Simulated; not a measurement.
# Ag4As4, r2SCAN: a self-consistent calculation at fixed positions

Program: an electronic-structure code (development build), plane waves with its own PAW datasets. The cell is a known structure type with other elements put in, at an estimated volume. It was generated, and needn't be a real material.

## Input

Lengths are in Å, energies in eV and positions fractional. Keys for the starting density, mixing and convergence are left out.

```yaml
crystal:
  lattice:
    - [6.553608, 0.0, 0.0]
    - [0.0, 5.913062, 0.0]
    - [0.0, 0.0, 3.666796]
  atoms:
    - { symbol: Ag, position: [0.19, 0.01, 0.25] }
    - { symbol: Ag, position: [0.81, 0.99, 0.75] }
    - { symbol: Ag, position: [0.69, 0.49, 0.75] }
    - { symbol: Ag, position: [0.31, 0.51, 0.25] }
    - { symbol: As, position: [0.58, 0.2, 0.25] }
    - { symbol: As, position: [0.42, 0.8, 0.75] }
    - { symbol: As, position: [0.08, 0.3, 0.75] }
    - { symbol: As, position: [0.92, 0.7, 0.25] }
kpoints:
  mp_grid: { grid: [3, 3, 5], shift: [0.5, 0.5, 0.5] }
magnetization:
  spin_polarized: false
scf:
  occupations: { method: gaussian, width: 0.0227 }
  lower_state_search: "off"
hamiltonian:
  pseudopotentials: { kind: paw }
  xc: r2scan
basis:
  ecutwfc: 500
```

## Result

- Free energy: -49870.9491 eV per cell, -6233.8686 eV per atom (its zero depends on the PAW datasets)
- Energy extrapolated to zero smearing: -49870.9475 eV per cell
- Valence electrons: 136
- k-points at the start of the run: 12
- Spin: not polarised

Electrons near each atom are the smooth valence density's integral over a sphere (radii in Å: Ag 1.40, As 1.40). The spheres may overlap, only waves up to 11 Å⁻¹ are summed, and the values aren't ionic charges.

| Atom | Electrons |
|---|---|
| Ag 1 | 18.25 |
| Ag 2 | 18.25 |
| Ag 3 | 18.25 |
| Ag 4 | 18.25 |
| As 5 | 14.10 |
| As 6 | 14.10 |
| As 7 | 14.10 |
| As 8 | 14.10 |

Long-wave Fourier components of the smooth valence density, as its integral over the cell times exp(-iG·r), in electrons:

| h k l | d, Å | Re | Im |
|---|---|---|---|
| 1 1 0 | 4.390 | 9.50 | 0.00 |
| 1 -1 0 | 4.390 | 9.50 | 0.00 |
| 2 0 0 | 3.277 | -16.3 | 0.00 |
| 1 0 1 | 3.200 | -28.9 | 0.00 |
| 1 0 -1 | 3.200 | 28.9 | 0.00 |
| 0 2 0 | 2.957 | 17.4 | 0.00 |
| 2 1 0 | 2.866 | -33.3 | 0.00 |
| 2 -1 0 | 2.866 | 33.3 | 0.00 |
| 1 1 1 | 2.814 | 30.9 | 0.00 |
| 1 1 -1 | 2.814 | -30.9 | 0.00 |
| 1 -1 1 | 2.814 | -30.9 | 0.00 |
| 1 -1 -1 | 2.814 | 30.9 | 0.00 |
| 1 2 0 | 2.695 | 5.17 | 0.00 |
| 1 -2 0 | 2.695 | -5.17 | 0.00 |

This state isn't known to be the ground state.
